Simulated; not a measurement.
# SMn, r2SCAN: a self-consistent calculation at fixed positions

Program: an electronic-structure code (development build), plane waves with its own PAW datasets. The cell is a known structure type with other elements put in, then strained and with its atoms displaced. It was generated, and needn't be a real material.

## Input

Lengths are in Å, energies in eV and positions fractional. Keys for the starting density, mixing and convergence are left out.

```yaml
crystal:
  lattice:
    - [0.041705, 2.44316, 2.414493]
    - [2.453346, 0.024273, 2.431925]
    - [2.503633, 2.510878, -0.026013]
  atoms:
    - { symbol: S, position: [0.511205, 0.496884, 0.490288] }
    - { symbol: Mn, position: [0.997813, 0.012627, 0.998144], spin: -0.27 }
kpoints:
  mp_grid: { grid: [6, 6, 6], shift: [0.5, 0.0, 0.5] }
magnetization:
  spin_polarized: true
scf:
  occupations: { method: fermi_dirac }
  lower_state_search: "off"
hamiltonian:
  pseudopotentials: { kind: paw }
  xc: r2scan
basis:
  ecutwfc: 500
```

## Result

- Free energy: -4811.5560 eV per cell, -2405.7780 eV per atom (its zero depends on the PAW datasets)
- Valence electrons: 21
- Spin: collinear
- Total spin moment of the cell: about -4.6 μB

Electrons near each atom are the smooth valence density's integral over a sphere (radii in Å: S 1.32, Mn 1.40). The spheres may overlap, only waves up to 11 Å⁻¹ are summed, and the values aren't ionic charges. The spin moments are the program's own, from other spheres that don't overlap.

| Atom | Electrons | Spin moment, μB |
|---|---|---|
| S 1 | 5.68 | -0.15 |
| Mn 2 | 14.33 | -4.06 |

Long-wave Fourier components of the smooth valence density, as its integral over the cell times exp(-iG·r), in electrons:

| h k l | d, Å | Re | Im |
|---|---|---|---|
| 0 0 1 | 2.887 | 7.61 | -0.04 |
| 1 1 1 | 2.847 | 7.56 | -0.57 |
| 0 1 0 | 2.810 | 7.53 | -0.84 |
| 1 0 0 | 2.784 | 7.55 | 0.31 |
| 1 0 1 | 2.463 | 10.8 | 0.21 |
| 0 1 1 | 2.456 | 10.8 | -0.48 |
| 1 1 0 | 2.436 | 10.7 | -0.68 |
| 1 1 2 | 1.773 | 7.00 | -0.25 |
| 0 1 -1 | 1.748 | 6.82 | -0.61 |
| 1 0 -1 | 1.732 | 6.75 | -0.03 |
| 1 2 1 | 1.727 | 6.66 | -0.84 |
| 2 1 1 | 1.717 | 6.65 | -0.27 |
| 1 -1 0 | 1.708 | 6.57 | 0.56 |
| 1 0 2 | 1.507 | 5.39 | 0.19 |

This state isn't known to be the ground state.
